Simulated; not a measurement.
# Tm4Pb2Pd4, PBE: a self-consistent calculation at fixed positions

Program: an electronic-structure code (development build), plane waves with its own PAW datasets. The cell is disordered. It was generated, and needn't be a real material.

## Input

Lengths are in Å, energies in eV and positions fractional. Keys for the starting density, mixing and convergence are left out.

```yaml
crystal:
  lattice:
    - [6.449864, 0.310169, 0.673055]
    - [-0.176318, 7.072841, -0.016948]
    - [0.988675, 0.615381, 5.414097]
  atoms:
    - { symbol: Tm, position: [0.061935, 0.514217, 0.30484] }
    - { symbol: Tm, position: [0.76797, 0.499974, 0.891436] }
    - { symbol: Tm, position: [0.659274, 0.798333, 0.321197] }
    - { symbol: Tm, position: [0.332357, 0.495997, 0.717815] }
    - { symbol: Pb, position: [0.875436, 0.144236, 0.582537] }
    - { symbol: Pb, position: [0.540935, 0.910143, 0.846584] }
    - { symbol: Pd, position: [0.182347, 0.91702, 0.276999] }
    - { symbol: Pd, position: [0.92276, 0.138747, 0.084442] }
    - { symbol: Pd, position: [0.053239, 0.815917, 0.893421] }
    - { symbol: Pd, position: [0.280301, 0.105777, 0.615485] }
kpoints:
  mp_grid: { grid: [3, 3, 4], shift: [0.0, 0.0, 0.5] }
magnetization:
  spin_polarized: false
scf:
  occupations: { method: fermi_dirac }
  lower_state_search: "off"
hamiltonian:
  pseudopotentials: { kind: paw }
  xc: pbe
basis:
  ecutwfc: 420
```

## Result

- Free energy: -103350.4290 eV per cell, -10335.0429 eV per atom (its zero depends on the PAW datasets)
- Energy extrapolated to zero smearing: -103349.6719 eV per cell
- Valence electrons: 192
- k-points at the start of the run: 18
- Spin: not polarised

Electrons near each atom are the smooth valence density's integral over a sphere (radii in Å: Tm 1.40, Pb 1.40, Pd 1.40). The spheres may overlap, only waves up to 11 Å⁻¹ are summed, and the values aren't ionic charges.

| Atom | Electrons |
|---|---|
| Tm 1 | 20.95 |
| Tm 2 | 20.96 |
| Tm 3 | 20.98 |
| Tm 4 | 20.92 |
| Pb 5 | 12.28 |
| Pb 6 | 12.25 |
| Pd 7 | 17.30 |
| Pd 8 | 17.34 |
| Pd 9 | 17.34 |
| Pd 10 | 17.33 |

Long-wave Fourier components of the smooth valence density, as its integral over the cell times exp(-iG·r), in electrons:

| h k l | d, Å | Re | Im |
|---|---|---|---|
| 0 1 0 | 7.036 | 5.85 | 18.9 |
| 1 0 0 | 6.225 | 30.3 | -4.90 |
| 0 0 1 | 5.282 | 4.14 | 6.77 |
| 1 0 1 | 4.745 | 22.4 | -1.73 |
| 1 -1 0 | 4.679 | 2.91 | 7.33 |
| 1 1 0 | 4.646 | -3.42 | -16.1 |
| 0 1 1 | 4.448 | 11.4 | -5.23 |
| 1 1 1 | 4.101 | 12.1 | 9.53 |
| 0 1 -1 | 4.031 | -21.5 | 21.1 |
| 1 -1 1 | 3.786 | 6.73 | -3.88 |
| 1 0 -1 | 3.561 | 3.97 | 44.4 |
| 0 2 0 | 3.518 | 37.0 | 2.25 |
| 1 -1 -1 | 3.275 | -18.2 | -26.9 |
| 2 0 0 | 3.112 | -15.2 | -6.64 |

This state isn't known to be the ground state.
